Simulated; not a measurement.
# Ga4SrScO8, PBE: a self-consistent calculation at fixed positions

Program: an electronic-structure code (development build), plane waves with its own PAW datasets. The cell is a known structure type with other elements put in, at an estimated volume. It was generated, and needn't be a real material.

## Input

Lengths are in Å, energies in eV and positions fractional. Keys for the starting density, mixing and convergence are left out.

```yaml
crystal:
  lattice:
    - [0.0, 0.0, 5.067974]
    - [4.052367, -4.521211, 2.533987]
    - [4.052367, 4.521211, -2.533987]
  atoms:
    - { symbol: Ga, position: [0.6284, 0.1244, 0.4588] }
    - { symbol: Ga, position: [0.294, 0.8756, 0.5412] }
    - { symbol: Ga, position: [0.6284, 0.5412, 0.8756] }
    - { symbol: Ga, position: [0.294, 0.4588, 0.1244] }
    - { symbol: Sr, position: [0.9339, 0.5, 0.5] }
    - { symbol: Sc, position: [0.0, 0.0, 0.0] }
    - { symbol: O, position: [0.2746, 0.1245, 0.4633] }
    - { symbol: O, position: [0.9358, 0.8755, 0.5367] }
    - { symbol: O, position: [0.2746, 0.5367, 0.8755] }
    - { symbol: O, position: [0.9358, 0.4633, 0.1245] }
    - { symbol: O, position: [0.4086, 0.6704, 0.3296] }
    - { symbol: O, position: [0.7494, 0.3296, 0.6704] }
    - { symbol: O, position: [0.581, 0.1872, 0.1872] }
    - { symbol: O, position: [0.581, 0.8128, 0.8128] }
kpoints:
  mp_grid: { grid: [4, 3, 3], shift: [0.5, 0.0, 0.0] }
magnetization:
  spin_polarized: false
scf:
  occupations: { method: fermi_dirac, width: 0.0895 }
  lower_state_search: "off"
hamiltonian:
  pseudopotentials: { kind: paw }
  xc: pbe
basis:
  ecutwfc: 420
```

## Result

- Free energy: -25357.9677 eV per cell, -1811.2834 eV per atom (its zero depends on the PAW datasets)
- Energy extrapolated to zero smearing: -25357.8722 eV per cell
- Valence electrons: 121
- k-points at the start of the run: 12
- Spin: not polarised

Electrons near each atom are the smooth valence density's integral over a sphere (radii in Å: Ga 1.40, Sr 1.40, Sc 1.40, O 0.95). The spheres may overlap, only waves up to 11 Å⁻¹ are summed, and the values aren't ionic charges.

| Atom | Electrons |
|---|---|
| Ga 1 | 13.79 |
| Ga 2 | 13.79 |
| Ga 3 | 13.79 |
| Ga 4 | 13.79 |
| Sr 5 | 8.24 |
| Sc 6 | 9.10 |
| O 7 | 5.80 |
| O 8 | 5.80 |
| O 9 | 5.80 |
| O 10 | 5.80 |
| O 11 | 5.82 |
| O 12 | 5.82 |
| O 13 | 5.72 |
| O 14 | 5.72 |

Long-wave Fourier components of the smooth valence density, as its integral over the cell times exp(-iG·r), in electrons:

| h k l | d, Å | Re | Im |
|---|---|---|---|
| 0 0 1 | 6.035 | -8.82 | 0.00 |
| 0 1 0 | 6.035 | -8.82 | 0.00 |
| 0 1 -1 | 4.521 | -13.2 | 0.00 |
| 1 0 0 | 4.421 | -11.9 | -1.00 |
| 1 1 -1 | 4.421 | -11.9 | -1.00 |
| 1 0 -1 | 4.297 | 13.5 | 0.42 |
| 1 1 0 | 4.297 | 13.5 | 0.42 |
| 0 1 1 | 4.052 | -36.2 | 0.00 |
| 1 0 1 | 3.115 | -8.13 | -0.66 |
| 1 1 -2 | 3.115 | -8.13 | -0.65 |
| 1 2 -1 | 3.115 | -8.13 | -0.65 |
| 1 -1 0 | 3.115 | -8.13 | -0.66 |
| 0 0 2 | 3.018 | 23.6 | 0.00 |
| 0 2 0 | 3.018 | 23.6 | 0.00 |

This state isn't known to be the ground state.
